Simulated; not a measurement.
# BiNaF6, PBE: a self-consistent calculation at fixed positions

Program: an electronic-structure code (development build), plane waves with its own PAW datasets. The cell matches entry 1527497 of the Crystallography Open Database, at 1.020 times its volume per atom.

## Input

Lengths are in Å, energies in eV and positions fractional. Keys for the starting density, mixing and convergence are left out.

```yaml
crystal:
  lattice:
    - [5.505163, 0.0, 0.0]
    - [-2.752581, 4.767614, 0.0]
    - [0.0, -3.178406, 5.087674]
  atoms:
    - { symbol: Bi, position: [0.0, 0.0, 0.0] }
    - { symbol: Na, position: [0.5, 0.0, 0.5] }
    - { symbol: F, position: [0.399, 0.214, 0.24] }
    - { symbol: F, position: [0.026, 0.425, 0.24] }
    - { symbol: F, position: [0.815, 0.841, 0.24] }
    - { symbol: F, position: [0.601, 0.786, 0.76] }
    - { symbol: F, position: [0.974, 0.575, 0.76] }
    - { symbol: F, position: [0.185, 0.159, 0.76] }
kpoints:
  mp_grid: { grid: [4, 5, 4], shift: [0.5, 0.0, 0.5] }
magnetization:
  spin_polarized: false
scf:
  occupations: { method: fermi_dirac }
  lower_state_search: "off"
hamiltonian:
  pseudopotentials: { kind: paw }
  xc: pbe
basis:
  ecutwfc: 420
```

## Result

- Free energy: -18733.5235 eV per cell, -2341.6904 eV per atom (its zero depends on the PAW datasets)
- Energy extrapolated to zero smearing: -18733.5235 eV per cell
- Valence electrons: 66
- k-points at the start of the run: 40
- Spin: not polarised

Electrons near each atom are the smooth valence density's integral over a sphere (radii in Å: Bi 1.40, Na 1.40, F 0.96). The spheres may overlap, only waves up to 11 Å⁻¹ are summed, and the values aren't ionic charges.

| Atom | Electrons |
|---|---|
| Bi 1 | 13.14 |
| Na 2 | 8.13 |
| F 3 | 6.66 |
| F 4 | 6.66 |
| F 5 | 6.66 |
| F 6 | 6.66 |
| F 7 | 6.66 |
| F 8 | 6.66 |

Long-wave Fourier components of the smooth valence density, as its integral over the cell times exp(-iG·r), in electrons:

| h k l | d, Å | Re | Im |
|---|---|---|---|
| 0 0 1 | 5.088 | 5.90 | 0.00 |
| 1 0 0 | 4.551 | 10.4 | 0.00 |
| 1 -1 0 | 4.551 | 10.4 | 0.00 |
| 0 1 -1 | 4.551 | 10.4 | 0.00 |
| 1 0 -1 | 4.043 | 15.5 | 0.00 |
| 1 -1 1 | 4.043 | 15.5 | 0.00 |
| 0 1 0 | 4.043 | 15.5 | 0.00 |
| 1 0 1 | 2.979 | 16.4 | 0.00 |
| 1 -1 -1 | 2.979 | 16.4 | 0.00 |
| 0 1 -2 | 2.979 | 16.4 | 0.00 |
| 1 1 -1 | 2.753 | -0.20 | 0.00 |
| 1 -2 1 | 2.753 | -0.20 | 0.00 |
| 2 -1 0 | 2.753 | -0.20 | 0.00 |
| 1 0 -2 | 2.571 | -5.68 | 0.00 |

This state isn't known to be the ground state.
